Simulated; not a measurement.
# AgHg2Ti, PBE: a self-consistent calculation at fixed positions

Program: an electronic-structure code (development build), plane waves with its own PAW datasets. The cell is strained, with displaced atoms. It was generated, and needn't be a real material.

## Input

Lengths are in Å, energies in eV and positions fractional. Keys for the starting density, mixing and convergence are left out.

```yaml
crystal:
  lattice:
    - [4.183174, -0.003314, 0.006085]
    - [-0.003314, 4.239291, 0.010603]
    - [0.005953, 0.010373, 4.070653]
  atoms:
    - { symbol: Ag, position: [0.007196, 0.984889, 0.063295] }
    - { symbol: Hg, position: [0.987474, 0.563909, 0.480721] }
    - { symbol: Hg, position: [0.491346, 0.975202, 0.521861] }
    - { symbol: Ti, position: [0.53172, 0.544553, 0.983041] }
kpoints:
  mp_grid: { grid: [4, 4, 5], shift: [0.0, 0.5, 0.0] }
magnetization:
  spin_polarized: false
scf:
  occupations: { method: fermi_dirac }
  lower_state_search: "off"
hamiltonian:
  pseudopotentials: { kind: paw }
  xc: pbe
basis:
  ecutwfc: 420
```

## Result

- Free energy: -37715.4258 eV per cell, -9428.8565 eV per atom (its zero depends on the PAW datasets)
- Energy extrapolated to zero smearing: -37715.3548 eV per cell
- Valence electrons: 71
- k-points at the start of the run: 40
- Spin: not polarised

Electrons near each atom are the smooth valence density's integral over a sphere (radii in Å: Ag 1.40, Hg 1.40, Ti 1.40). The spheres may overlap, only waves up to 11 Å⁻¹ are summed, and the values aren't ionic charges.

| Atom | Electrons |
|---|---|
| Ag 1 | 18.32 |
| Hg 2 | 18.91 |
| Hg 3 | 18.85 |
| Ti 4 | 10.80 |

Long-wave Fourier components of the smooth valence density, as its integral over the cell times exp(-iG·r), in electrons:

| h k l | d, Å | Re | Im |
|---|---|---|---|
| 0 1 0 | 4.239 | 7.55 | 12.5 |
| 1 0 0 | 4.183 | 6.34 | 1.49 |
| 0 0 1 | 4.071 | -7.57 | -4.61 |
| 1 -1 0 | 2.980 | -3.75 | -5.64 |
| 1 1 0 | 2.975 | -4.99 | -1.40 |
| 0 1 1 | 2.944 | 4.40 | -6.05 |
| 0 1 -1 | 2.929 | 3.25 | -1.05 |
| 1 0 1 | 2.922 | 4.34 | -8.10 |
| 1 0 -1 | 2.913 | 4.65 | 9.24 |
| 1 1 1 | 2.409 | 35.1 | -6.99 |
| 1 -1 -1 | 2.406 | 35.3 | 6.36 |
| 1 -1 1 | 2.403 | 32.6 | -0.95 |
| 1 1 -1 | 2.396 | 32.5 | 0.35 |
| 0 2 0 | 2.120 | 27.1 | -4.55 |

This state isn't known to be the ground state.
